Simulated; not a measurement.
# Cs2Se6YK, Hartree-Fock: a self-consistent calculation at fixed positions

Program: an electronic-structure code (development build), plane waves with its own PAW datasets. The cell is a known structure type with other elements put in, at an estimated volume. It was generated, and needn't be a real material.

## Input

Lengths are in Å, energies in eV and positions fractional. Keys for the starting density, mixing and convergence are left out.

```yaml
crystal:
  lattice:
    - [0.0, 5.359246, 5.359246]
    - [5.359246, 0.0, 5.359246]
    - [5.359246, 5.359246, 0.0]
  atoms:
    - { symbol: Cs, position: [0.25, 0.25, 0.25] }
    - { symbol: Cs, position: [0.75, 0.75, 0.75] }
    - { symbol: Se, position: [0.78, 0.22, 0.22] }
    - { symbol: Se, position: [0.22, 0.78, 0.22] }
    - { symbol: Se, position: [0.22, 0.78, 0.78] }
    - { symbol: Se, position: [0.78, 0.22, 0.78] }
    - { symbol: Se, position: [0.22, 0.22, 0.78] }
    - { symbol: Se, position: [0.78, 0.78, 0.22] }
    - { symbol: "Y", position: [0.0, 0.0, 0.0] }
    - { symbol: K, position: [0.5, 0.5, 0.5] }
kpoints:
  mp_grid: { grid: [2, 2, 2], shift: [0, 0, 0] }
magnetization:
  spin_polarized: false
scf:
  occupations: { method: cold, width: 0.0257 }
hamiltonian:
  pseudopotentials: { kind: paw }
  xc: hf
basis:
  ecutwfc: 420
```

## Result

The hybrid ran on the mesh above. Its free energy and density were then corrected to a 3×3×3 mesh, by adding the change that a PBE run showed between the two meshes.

- Free energy: -49107.8173 eV per cell, -4910.7817 eV per atom (its zero depends on the PAW datasets)
- Valence electrons: 134
- k-points at the start of the run: 3
- Spin: not polarised

Electrons near each atom are the smooth valence density's integral over a sphere (radii in Å: Cs 1.40, Se 1.40, Y 1.40, K 1.40). The spheres may overlap, only waves up to 11 Å⁻¹ are summed, and the values aren't ionic charges.

| Atom | Electrons |
|---|---|
| Cs 1 | 6.67 |
| Cs 2 | 6.67 |
| Se 3 | 14.98 |
| Se 4 | 14.98 |
| Se 5 | 14.98 |
| Se 6 | 14.98 |
| Se 7 | 14.98 |
| Se 8 | 14.98 |
| Y 9 | 10.02 |
| K 10 | 7.96 |

Long-wave Fourier components of the smooth valence density, as its integral over the cell times exp(-iG·r), in electrons:

| h k l | d, Å | Re | Im |
|---|---|---|---|
| 0 0 1 | 6.188 | 17.6 | 0.00 |
| 0 1 0 | 6.188 | 17.6 | 0.00 |
| 1 0 0 | 6.188 | 17.6 | 0.00 |
| 1 1 1 | 6.188 | 17.6 | 0.00 |
| 0 1 1 | 5.359 | 33.3 | 0.00 |
| 1 0 1 | 5.359 | 33.3 | 0.00 |
| 1 1 0 | 5.359 | 33.3 | 0.00 |
| 0 1 -1 | 3.790 | 0.10 | 0.00 |
| 1 0 -1 | 3.790 | 0.10 | 0.00 |
| 1 1 2 | 3.790 | 0.10 | 0.00 |
| 1 2 1 | 3.790 | 0.10 | 0.00 |
| 1 -1 0 | 3.790 | 0.10 | 0.00 |
| 2 1 1 | 3.790 | 0.10 | 0.00 |
| 0 1 2 | 3.232 | -3.32 | 0.00 |

This state isn't known to be the ground state.
